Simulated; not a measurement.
# Sr2CuO2Cl2, PBE: a self-consistent calculation at fixed positions

Program: an electronic-structure code (development build), plane waves with its own PAW datasets. The cell matches entry 2002194 of the Crystallography Open Database, at 0.986 times its volume per atom.

## Input

Lengths are in Å, energies in eV and positions fractional. Keys for the starting density, mixing and convergence are left out.

```yaml
crystal:
  lattice:
    - [0.0, 3.956678, 0.0]
    - [3.956678, 0.0, 0.0]
    - [1.978339, 1.978339, -7.773007]
  atoms:
    - { symbol: Sr, position: [0.3922, 0.3922, 0.2156] }
    - { symbol: Sr, position: [0.6078, 0.6078, 0.7844] }
    - { symbol: Cu, position: [0.0, 0.0, 0.0] }
    - { symbol: O, position: [0.5, 0.0, 0.0] }
    - { symbol: O, position: [0.0, 0.5, 0.0] }
    - { symbol: Cl, position: [0.1832, 0.1832, 0.6336] }
    - { symbol: Cl, position: [0.8168, 0.8168, 0.3664] }
kpoints:
  mp_grid: { grid: [5, 5, 3], shift: [0.5, 0.5, 0.5] }
magnetization:
  spin_polarized: false
scf:
  occupations: { method: cold, width: 0.1533 }
  lower_state_search: "off"
hamiltonian:
  pseudopotentials: { kind: paw }
  xc: pbe
basis:
  ecutwfc: 420
```

## Result

- Free energy: -17016.9810 eV per cell, -2430.9973 eV per atom (its zero depends on the PAW datasets)
- Energy extrapolated to zero smearing: -17016.9801 eV per cell
- Valence electrons: 65
- k-points at the start of the run: 24
- Spin: not polarised

Electrons near each atom are the smooth valence density's integral over a sphere (radii in Å: Sr 1.40, Cu 1.40, O 0.95, Cl 1.28). The spheres may overlap, only waves up to 11 Å⁻¹ are summed, and the values aren't ionic charges.

| Atom | Electrons |
|---|---|
| Sr 1 | 8.10 |
| Sr 2 | 8.10 |
| Cu 3 | 18.98 |
| O 4 | 5.67 |
| O 5 | 5.67 |
| Cl 6 | 6.26 |
| Cl 7 | 6.26 |

Long-wave Fourier components of the smooth valence density, as its integral over the cell times exp(-iG·r), in electrons:

| h k l | d, Å | Re | Im |
|---|---|---|---|
| 0 0 1 | 7.773 | 24.9 | 0.00 |
| 0 0 2 | 3.886 | 14.3 | 0.00 |
| 0 1 0 | 3.834 | 10.4 | 0.00 |
| 0 1 1 | 3.834 | 10.4 | 0.00 |
| 1 0 0 | 3.834 | 10.4 | 0.00 |
| 1 0 1 | 3.834 | 10.4 | 0.00 |
| 0 1 2 | 3.145 | 11.9 | 0.00 |
| 0 1 -1 | 3.145 | 11.9 | 0.00 |
| 1 0 2 | 3.145 | 11.9 | 0.00 |
| 1 0 -1 | 3.145 | 11.9 | 0.00 |
| 1 1 1 | 2.798 | 20.3 | 0.00 |
| 1 -1 0 | 2.798 | 20.3 | 0.00 |
| 1 1 0 | 2.632 | 3.24 | 0.00 |
| 1 1 2 | 2.632 | 3.24 | 0.00 |

This state isn't known to be the ground state.
